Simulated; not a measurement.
# Ru3B2Ce, r2SCAN: a self-consistent calculation at fixed positions

Program: an electronic-structure code (development build), plane waves with its own PAW datasets. The cell is strained, with displaced atoms. It was generated, and needn't be a real material.

## Input

Lengths are in Å, energies in eV and positions fractional. Keys for the starting density, mixing and convergence are left out.

```yaml
crystal:
  lattice:
    - [5.41029404, 0.00630272, 0.01257333]
    - [-2.69968871, 4.6934884, -0.01462522]
    - [0.0068042, -0.0052106, 2.92279504]
  atoms:
    - { symbol: Ru, position: [0.50332743, 0.9875778, 0.49335596], spin: 2.0 }
    - { symbol: Ru, position: [0.51772617, 0.51095425, 0.46951846], spin: 2.0 }
    - { symbol: Ru, position: [0.99593152, 0.50734652, 0.51303692], spin: 2.0 }
    - { symbol: B, position: [0.36233842, 0.67946997, 0.97769392] }
    - { symbol: B, position: [0.66607752, 0.32824196, 0.98380628] }
    - { symbol: Ce, position: [0.99344528, 0.99076101, 0.95413461], spin: 1.0 }
kpoints:
  mp_grid: { grid: [4, 4, 6], shift: [0.5, 0.5, 0.0] }
magnetization:
  spin_polarized: true
scf:
  occupations: { method: fermi_dirac, width: 0.1144 }
hamiltonian:
  pseudopotentials: { kind: paw }
  xc: r2scan
basis:
  ecutwfc: 500
```

## Result

- Free energy: -24577.7006 eV per cell, -4096.2834 eV per atom (its zero depends on the PAW datasets)
- Energy extrapolated to zero smearing: -24577.6146 eV per cell
- Valence electrons: 66
- k-points at the start of the run: 48
- Spin: collinear, with every site's spin moment under 0.01 μB

Electrons near each atom are the smooth valence density's integral over a sphere (radii in Å: Ru 1.40, B 1.15, Ce 1.40). The spheres may overlap, only waves up to 11 Å⁻¹ are summed, and the values aren't ionic charges.

| Atom | Electrons |
|---|---|
| Ru 1 | 15.85 |
| Ru 2 | 15.84 |
| Ru 3 | 15.70 |
| B 4 | 3.44 |
| B 5 | 3.38 |
| Ce 6 | 9.59 |

Long-wave Fourier components of the smooth valence density, as its integral over the cell times exp(-iG·r), in electrons:

| h k l | d, Å | Re | Im |
|---|---|---|---|
| 0 1 0 | 4.697 | -6.99 | 3.02 |
| 1 0 0 | 4.693 | -7.45 | 2.60 |
| 1 -1 0 | 4.684 | -6.97 | -0.20 |
| 0 0 1 | 2.923 | -21.3 | 0.18 |
| 1 1 0 | 2.713 | -3.05 | -1.80 |
| 1 -2 0 | 2.707 | -2.79 | 1.97 |
| 2 -1 0 | 2.705 | -2.84 | -0.83 |
| 1 -1 1 | 2.486 | 9.95 | -0.97 |
| 0 1 -1 | 2.486 | 9.75 | -2.62 |
| 1 0 1 | 2.483 | 9.63 | 2.20 |
| 1 0 -1 | 2.478 | 9.33 | -4.22 |
| 0 1 1 | 2.478 | 9.71 | -0.06 |
| 1 -1 -1 | 2.473 | 9.89 | 1.22 |
| 0 2 0 | 2.348 | 23.3 | -0.13 |

This state isn't known to be the ground state. An open f shell has many self-consistent states, and a run often ends in a higher one.
